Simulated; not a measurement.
# Fe2Ni4O8, PBE +U: a self-consistent calculation at fixed positions

Program: an electronic-structure code (development build), plane waves with its own PAW datasets. The cell is a known structure type with other elements put in, at an estimated volume. It was generated, and needn't be a real material.

## Input

Lengths are in Å, energies in eV and positions fractional. Keys for the starting density, mixing and convergence are left out.

```yaml
crystal:
  lattice:
    - [0.0, 4.16166884, 4.16166884]
    - [4.16166884, 0.0, 4.16166884]
    - [4.16166884, 4.16166884, 0.0]
  atoms:
    - { symbol: Fe, position: [0.375, 0.375, 0.375] }
    - { symbol: Fe, position: [0.625, 0.625, 0.625] }
    - { symbol: Ni, position: [0.0, 0.0, 0.5] }
    - { symbol: Ni, position: [0.0, 0.5, 0.0] }
    - { symbol: Ni, position: [0.0, 0.0, 0.0] }
    - { symbol: Ni, position: [0.5, 0.0, 0.0] }
    - { symbol: O, position: [0.2386, 0.2385, 0.2385] }
    - { symbol: O, position: [0.2156, 0.7615, 0.7614] }
    - { symbol: O, position: [0.2385, 0.2386, 0.7844] }
    - { symbol: O, position: [0.7615, 0.2156, 0.7615] }
    - { symbol: O, position: [0.7844, 0.2385, 0.2385] }
    - { symbol: O, position: [0.7615, 0.7614, 0.7615] }
    - { symbol: O, position: [0.2385, 0.7844, 0.2386] }
    - { symbol: O, position: [0.7614, 0.7615, 0.2156] }
kpoints:
  mp_grid: { grid: [4, 4, 4], shift: [0.0, 0.0, 0.0] }
magnetization:
  spin_polarized: true
scf:
  occupations: { method: fermi_dirac }
hamiltonian:
  pseudopotentials: { kind: paw }
  xc: pbe
  hubbard:
    projectors: atomic
    sites:
      - { species: Fe, l: d, u_eff: 3.96 }
      - { species: Ni, l: d, u_eff: 6.7 }
basis:
  ecutwfc: 420
```

## Result

- Free energy: -36840.6334 eV per cell, -2631.4738 eV per atom (its zero depends on the PAW datasets)
- Energy extrapolated to zero smearing: -36840.5605 eV per cell
- Valence electrons: 152
- k-points at the start of the run: 13
- Spin: collinear
- Total spin moment of the cell: about -4.0 μB

Electrons near each atom are the smooth valence density's integral over a sphere (radii in Å: Fe 1.40, Ni 1.38, O 0.95). The spheres may overlap, only waves up to 11 Å⁻¹ are summed, and the values aren't ionic charges. The spin moments are the program's own, from other spheres that don't overlap.

| Atom | Electrons | Spin moment, μB |
|---|---|---|
| Fe 1 | 15.53 | -3.67 |
| Fe 2 | 15.53 | -3.67 |
| Ni 3 | 18.13 | 1.42 |
| Ni 4 | 18.13 | 1.42 |
| Ni 5 | 18.13 | 1.42 |
| Ni 6 | 18.13 | 1.42 |
| O 7 | 5.68 | -0.19 |
| O 8 | 5.68 | -0.19 |
| O 9 | 5.68 | -0.19 |
| O 10 | 5.68 | -0.19 |
| O 11 | 5.68 | -0.19 |
| O 12 | 5.68 | -0.19 |
| O 13 | 5.68 | -0.19 |
| O 14 | 5.68 | -0.19 |

Long-wave Fourier components of the smooth valence density, as its integral over the cell times exp(-iG·r), in electrons:

| h k l | d, Å | Re | Im |
|---|---|---|---|
| 0 0 1 | 4.806 | 17.1 | 0.00 |
| 0 1 0 | 4.806 | 17.1 | 0.00 |
| 1 0 0 | 4.806 | 17.1 | 0.00 |
| 1 1 1 | 4.806 | -17.1 | 0.00 |
| 0 1 -1 | 2.943 | 22.8 | 0.00 |
| 1 0 -1 | 2.943 | 22.8 | 0.00 |
| 1 1 2 | 2.943 | -22.8 | 0.00 |
| 1 2 1 | 2.943 | -22.8 | 0.00 |
| 1 -1 0 | 2.943 | 22.8 | 0.00 |
| 2 1 1 | 2.943 | -22.8 | 0.00 |
| 0 1 2 | 2.510 | 37.6 | 0.00 |
| 0 2 1 | 2.510 | 37.6 | 0.00 |
| 1 0 2 | 2.510 | 37.6 | 0.00 |
| 1 1 -1 | 2.510 | -37.6 | 0.00 |

This state isn't known to be the ground state.
